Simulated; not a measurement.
# Ru2Dy2Si2, PBE: a self-consistent calculation at fixed positions

Program: an electronic-structure code (development build), plane waves with its own PAW datasets. The cell is a known structure type with other elements put in, then strained and with its atoms displaced. It was generated, and needn't be a real material.

## Input

Lengths are in Å, energies in eV and positions fractional. Keys for the starting density, mixing and convergence are left out.

```yaml
crystal:
  lattice:
    - [4.137136, 0.048065, 0.117928]
    - [0.048065, 4.199473, 0.077415]
    - [0.193546, 0.127055, 6.844538]
  atoms:
    - { symbol: Ru, position: [0.743226, 0.227462, 0.013165] }
    - { symbol: Ru, position: [0.240755, 0.735369, 0.010076] }
    - { symbol: Dy, position: [0.258336, 0.197775, 0.669047] }
    - { symbol: Dy, position: [0.799437, 0.76113, 0.313502] }
    - { symbol: Si, position: [0.182742, 0.277301, 0.143612] }
    - { symbol: Si, position: [0.705804, 0.741418, 0.810953] }
kpoints:
  mp_grid: { grid: [4, 4, 3], shift: [0.5, 0.5, 0.5] }
magnetization:
  spin_polarized: false
scf:
  occupations: { method: fermi_dirac }
  lower_state_search: "off"
hamiltonian:
  pseudopotentials: { kind: paw }
  xc: pbe
basis:
  ecutwfc: 420
```

## Result

- Free energy: -34235.2565 eV per cell, -5705.8761 eV per atom (its zero depends on the PAW datasets)
- Energy extrapolated to zero smearing: -34234.4706 eV per cell
- Valence electrons: 80
- k-points at the start of the run: 24
- Spin: not polarised

Electrons near each atom are the smooth valence density's integral over a sphere (radii in Å: Ru 1.40, Dy 1.40, Si 1.40). The spheres may overlap, only waves up to 11 Å⁻¹ are summed, and the values aren't ionic charges.

| Atom | Electrons |
|---|---|
| Ru 1 | 15.61 |
| Ru 2 | 15.67 |
| Dy 3 | 17.91 |
| Dy 4 | 18.03 |
| Si 5 | 4.61 |
| Si 6 | 3.66 |

Long-wave Fourier components of the smooth valence density, as its integral over the cell times exp(-iG·r), in electrons:

| h k l | d, Å | Re | Im |
|---|---|---|---|
| 0 0 1 | 6.833 | 16.3 | -2.53 |
| 0 1 0 | 4.197 | 6.15 | 0.90 |
| 1 0 0 | 4.131 | 4.41 | -0.56 |
| 0 1 1 | 3.635 | 19.5 | 3.92 |
| 1 0 1 | 3.627 | 21.6 | -4.46 |
| 0 1 -1 | 3.520 | -23.8 | -2.47 |
| 1 0 -1 | 3.451 | -22.9 | 6.77 |
| 0 0 2 | 3.417 | 2.80 | -5.53 |
| 1 1 0 | 2.976 | -6.90 | 3.81 |
| 1 -1 0 | 2.913 | 6.56 | -5.36 |
| 1 1 1 | 2.797 | 34.3 | 1.39 |
| 1 0 2 | 2.708 | -20.7 | 0.58 |
| 0 1 2 | 2.697 | -21.4 | -5.20 |
| 1 -1 1 | 2.694 | -24.9 | 5.21 |

This state isn't known to be the ground state.
